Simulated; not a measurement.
# PdHf2, a composed functional: a self-consistent calculation at fixed positions

Program: an electronic-structure code (development build), plane waves with its own PAW datasets. The cell matches entry 1522586 of the Crystallography Open Database, at 1.030 times its volume per atom.

## Input

Lengths are in Å, energies in eV and positions fractional. Keys for the starting density, mixing and convergence are left out.

```yaml
crystal:
  lattice:
    - [0.0, 3.28345, 0.0]
    - [3.28345, 0.0, 0.0]
    - [1.641725, 1.641725, -5.585703]
  atoms:
    - { symbol: Pd, position: [0.0, 0.0, 0.0] }
    - { symbol: Hf, position: [0.33, 0.33, 0.34] }
    - { symbol: Hf, position: [0.67, 0.67, 0.66] }
kpoints:
  mp_grid: { grid: [4, 4, 2], shift: [0, 0, 0] }
magnetization:
  spin_polarized: false
scf:
  occupations: { method: fermi_dirac }
hamiltonian:
  pseudopotentials: { kind: paw }
  xc: { preset: r2scan0, exx: 0.242 }
basis:
  ecutwfc: 500
```

## Result

The hybrid ran on the mesh above. Its free energy and density were then corrected to a 6×6×3 mesh, by adding the change that an r2SCAN run showed between the two meshes.

- Free energy: -38443.4400 eV per cell, -12814.4800 eV per atom (its zero depends on the PAW datasets)
- Valence electrons: 70
- k-points at the start of the run: 14
- Spin: not polarised

Electrons near each atom are the smooth valence density's integral over a sphere (radii in Å: Pd 1.40, Hf 1.40). The spheres may overlap, only waves up to 11 Å⁻¹ are summed, and the values aren't ionic charges.

| Atom | Electrons |
|---|---|
| Pd 1 | 17.35 |
| Hf 2 | 23.96 |
| Hf 3 | 23.96 |

Long-wave Fourier components of the smooth valence density, as its integral over the cell times exp(-iG·r), in electrons:

| h k l | d, Å | Re | Im |
|---|---|---|---|
| 0 0 1 | 5.586 | -8.67 | 0.00 |
| 0 1 0 | 3.150 | -5.01 | 0.00 |
| 0 1 1 | 3.150 | -5.02 | 0.00 |
| 1 0 0 | 3.150 | -5.01 | 0.00 |
| 1 0 1 | 3.150 | -5.02 | 0.00 |
| 0 0 2 | 2.793 | -2.89 | 0.00 |
| 0 1 2 | 2.463 | 39.5 | 0.00 |
| 0 1 -1 | 2.463 | 39.5 | 0.00 |
| 1 0 2 | 2.463 | 39.5 | 0.00 |
| 1 0 -1 | 2.463 | 39.5 | 0.00 |
| 1 1 1 | 2.322 | 37.2 | 0.00 |
| 1 -1 0 | 2.322 | 37.3 | 0.00 |
| 1 1 0 | 2.144 | -5.78 | 0.00 |
| 1 1 2 | 2.144 | -5.78 | 0.00 |

This state isn't known to be the ground state.
